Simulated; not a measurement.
# B2Rb6P3, PBE: a self-consistent calculation at fixed positions

Program: an electronic-structure code (development build), plane waves with its own PAW datasets. The cell is a crystal's, with a point defect. It was generated, and needn't be a real material.

## Input

Lengths are in Å, energies in eV and positions fractional. Keys for the starting density, mixing and convergence are left out.

```yaml
crystal:
  lattice:
    - [4.764241, 4.625694, -0.011012]
    - [4.75735, -4.618575, -0.001049]
    - [3.310076, 0.011987, -8.835051]
  atoms:
    - { symbol: B, position: [0.215777, 0.795831, 0.756277] }
    - { symbol: B, position: [0.781253, 0.210337, 0.255489] }
    - { symbol: Rb, position: [0.162652, 0.827428, 0.256467] }
    - { symbol: Rb, position: [0.842966, 0.128304, 0.756972] }
    - { symbol: P, position: [0.083306, 0.668686, 0.647238] }
    - { symbol: P, position: [0.333334, 0.868218, 0.862143] }
    - { symbol: P, position: [0.896535, 0.337548, 0.348746] }
    - { symbol: Rb, position: [0.335903, 0.241664, 0.488088] }
    - { symbol: Rb, position: [0.745827, 0.656109, 0.024363] }
    - { symbol: Rb, position: [0.664188, 0.757767, 0.505398] }
    - { symbol: Rb, position: [0.242577, 0.360192, 0.97512] }
kpoints:
  mp_grid: { grid: [3, 3, 2], shift: [0.5, 0.5, 0.5] }
magnetization:
  spin_polarized: true
scf:
  occupations: { method: methfessel_paxton, width: 0.147 }
hamiltonian:
  pseudopotentials: { kind: paw }
  xc: pbe
total_charge: -1
basis:
  ecutwfc: 420
```

## Result

- Free energy: -22177.5122 eV per cell, -2016.1375 eV per atom (its zero depends on the PAW datasets)
- Energy extrapolated to zero smearing: -22177.5158 eV per cell
- Valence electrons: 76
- k-points at the start of the run: 9
- Spin: collinear
- Total spin moment of the cell: about -2.0 μB

Electrons near each atom are the smooth valence density's integral over a sphere (radii in Å: B 1.15, Rb 1.40, P 1.39). The spheres may overlap, only waves up to 11 Å⁻¹ are summed, and the values aren't ionic charges. The spin moments are the program's own, from other spheres that don't overlap.

| Atom | Electrons | Spin moment, μB |
|---|---|---|
| B 1 | 3.33 | -0.03 |
| B 2 | 2.78 | -0.08 |
| Rb 3 | 7.48 | -0.06 |
| Rb 4 | 7.47 | -0.04 |
| P 5 | 4.58 | -0.01 |
| P 6 | 4.99 | -0.01 |
| P 7 | 4.80 | -0.02 |
| Rb 8 | 7.48 | -0.04 |
| Rb 9 | 7.48 | -0.05 |
| Rb 10 | 7.48 | -0.04 |
| Rb 11 | 7.49 | -0.04 |

Long-wave Fourier components of the smooth valence density, as its integral over the cell times exp(-iG·r), in electrons:

| h k l | d, Å | Re | Im |
|---|---|---|---|
| 0 0 1 | 8.831 | -2.59 | 3.05 |
| 1 0 0 | 6.418 | 6.36 | -3.22 |
| 0 1 0 | 6.414 | 0.38 | 4.66 |
| 1 0 1 | 5.965 | 3.02 | -2.94 |
| 0 1 1 | 5.951 | -5.37 | 5.51 |
| 1 1 1 | 4.699 | -2.58 | -1.53 |
| 0 1 -1 | 4.661 | -3.93 | -1.63 |
| 1 0 -1 | 4.657 | 1.25 | -1.14 |
| 1 -1 0 | 4.622 | 2.03 | 0.25 |
| 1 1 0 | 4.456 | -2.59 | -1.42 |
| 0 0 2 | 4.415 | 4.43 | 4.94 |
| 1 0 2 | 4.168 | -9.85 | -1.03 |
| 0 1 2 | 4.159 | -6.31 | 1.78 |
| 1 -1 1 | 4.099 | -6.33 | 0.54 |

This state isn't known to be the ground state.
